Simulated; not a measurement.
# Pb2Pd2O4, PBE with spin-orbit coupling: a self-consistent calculation at fixed positions

Program: an electronic-structure code (development build), plane waves with its own PAW datasets. The cell is strained, with displaced atoms. It was generated, and needn't be a real material.

## Input

Lengths are in Å, energies in eV and positions fractional. Keys for the starting density, mixing and convergence are left out.

```yaml
crystal:
  lattice:
    - [-0.023035, 0.016691, 4.597679]
    - [4.665962, -2.679921, 2.265675]
    - [4.670999, 2.648754, -2.312437]
  atoms:
    - { symbol: Pb, position: [0.004888, 0.779375, 0.228541] }
    - { symbol: Pb, position: [0.981378, 0.228763, 0.763227] }
    - { symbol: Pd, position: [0.475349, 0.009793, 0.44473], spin: 1, spin_axis: [0.79894, 0.45305, -0.39553] }
    - { symbol: Pd, position: [0.535733, 0.447893, 0.028771], spin: 1, spin_axis: [0.79894, 0.45305, -0.39553] }
    - { symbol: O, position: [0.013882, 0.346829, 0.338937] }
    - { symbol: O, position: [0.544921, 0.127151, 0.177042] }
    - { symbol: O, position: [0.057091, 0.612388, 0.677188] }
    - { symbol: O, position: [0.46723, 0.84442, 0.871359] }
kpoints:
  mp_grid: { grid: [5, 4, 4], shift: [0.0, 0.0, 0.5] }
magnetization:
  noncollinear: true
  spin_orbit: true
scf:
  occupations: { method: fermi_dirac, width: 0.1121 }
hamiltonian:
  pseudopotentials: { kind: paw_fr }
  xc: pbe
basis:
  ecutwfc: 420
```

## Result

- Free energy: -40102.8052 eV per cell, -5012.8506 eV per atom (its zero depends on the PAW datasets)
- Energy extrapolated to zero smearing: -40102.7852 eV per cell
- Valence electrons: 88
- k-points at the start of the run: 80
- Spin: spinor wavefunctions, with every site's spin moment under 0.01 μB

Electrons near each atom are the smooth valence density's integral over a sphere (radii in Å: Pb 1.40, Pd 1.40, O 0.95). The spheres may overlap, only waves up to 11 Å⁻¹ are summed, and the values aren't ionic charges.

| Atom | Electrons |
|---|---|
| Pb 1 | 12.10 |
| Pb 2 | 12.06 |
| Pd 3 | 17.91 |
| Pd 4 | 18.14 |
| O 5 | 5.69 |
| O 6 | 5.99 |
| O 7 | 5.65 |
| O 8 | 5.62 |

Long-wave Fourier components of the smooth valence density, as the integral over the cell of the density times exp(-iG·r), in electrons:

| h k l | d, Å | Re | Im |
|---|---|---|---|
| 0 1 1 | 4.668 | -14.3 | -6.34 |
| 0 1 0 | 4.652 | 3.59 | -5.96 |
| 0 0 1 | 4.625 | 3.73 | -8.16 |
| 1 0 -1 | 4.141 | -10.3 | -1.78 |
| 1 1 0 | 4.108 | -5.54 | 0.49 |
| 1 0 0 | 3.498 | -8.08 | -0.17 |
| 1 1 -1 | 3.473 | 8.95 | -1.83 |
| 1 -1 -1 | 2.816 | 33.8 | -4.30 |
| 1 0 -2 | 2.791 | -35.9 | 4.96 |
| 1 1 1 | 2.783 | 34.8 | 4.40 |
| 1 2 0 | 2.782 | -31.7 | -4.40 |
| 0 2 1 | 2.697 | 1.63 | 3.74 |
| 0 1 2 | 2.682 | -0.74 | 8.45 |
| 0 1 -1 | 2.673 | -15.7 | 3.14 |

This state isn't known to be the ground state.
